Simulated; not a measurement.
# Mn2S2, LDA +U: a self-consistent calculation at fixed positions

Program: an electronic-structure code (development build), plane waves with its own PAW datasets. The cell is a known structure type with other elements put in, at an estimated volume. It was generated, and needn't be a real material.

## Input

Lengths are in Å, energies in eV and positions fractional. Keys for the starting density, mixing and convergence are left out.

```yaml
crystal:
  lattice:
    - [5.27013694, 2.63506847, 2.63506847]
    - [2.63506847, 5.27013694, 2.63506847]
    - [2.63506847, 2.63506847, 5.27013694]
  atoms:
    - { symbol: Mn, position: [0.0, 0.0, 0.0], spin: 5.0 }
    - { symbol: Mn, position: [0.5, 0.5, 0.5], spin: -5.0 }
    - { symbol: S, position: [0.25, 0.25, 0.25] }
    - { symbol: S, position: [0.75, 0.75, 0.75] }
kpoints:
  mp_grid: { grid: [6, 6, 6], shift: [0.5, 0.5, 0.5] }
magnetization:
  spin_polarized: true
scf:
  occupations: { method: gaussian, width: 0.0126 }
hamiltonian:
  pseudopotentials: { kind: paw }
  xc: lda
  hubbard:
    projectors: all-electron-ortho-atomic
    sites: [{ species: Mn, l: d, u_eff: 2.27 }]
basis:
  ecutwfc: 420
```

## Result

- Free energy: -9421.2310 eV per cell, -2355.3078 eV per atom (its zero depends on the PAW datasets)
- Energy extrapolated to zero smearing: -9421.2310 eV per cell
- Valence electrons: 42
- k-points at the start of the run: 28
- Spin: collinear
- Total spin moment of the cell: about 0.0 μB

Electrons near each atom are the smooth valence density's integral over a sphere (radii in Å: Mn 1.40, S 1.32). The spheres may overlap, only waves up to 11 Å⁻¹ are summed, and the values aren't ionic charges. The spin moments are the program's own, from other spheres that don't overlap.

| Atom | Electrons | Spin moment, μB |
|---|---|---|
| Mn 1 | 13.89 | 4.32 |
| Mn 2 | 13.89 | -4.32 |
| S 3 | 5.37 | 0.00 |
| S 4 | 5.37 | 0.00 |

Long-wave Fourier components of the smooth valence density, as its integral over the cell times exp(-iG·r), in electrons:

| h k l | d, Å | Re | Im |
|---|---|---|---|
| 2 2 2 | 3.043 | 15.3 | 0.00 |
| 0 1 1 | 3.043 | 15.3 | 0.00 |
| 1 0 1 | 3.043 | 15.3 | 0.00 |
| 1 1 0 | 3.043 | 15.3 | 0.00 |
| 1 2 1 | 2.635 | 23.0 | 0.00 |
| 2 1 1 | 2.635 | 23.0 | 0.00 |
| 1 1 2 | 2.635 | 23.0 | 0.00 |
| 3 3 2 | 1.863 | 15.1 | 0.00 |
| 0 1 -1 | 1.863 | 15.1 | 0.00 |
| 1 0 -1 | 1.863 | 15.1 | 0.00 |
| 1 -1 0 | 1.863 | 15.1 | 0.00 |
| 2 3 3 | 1.863 | 15.1 | 0.00 |
| 3 2 3 | 1.863 | 15.1 | 0.00 |
| 3 4 3 | 1.589 | 11.4 | 0.00 |

This state isn't known to be the ground state.
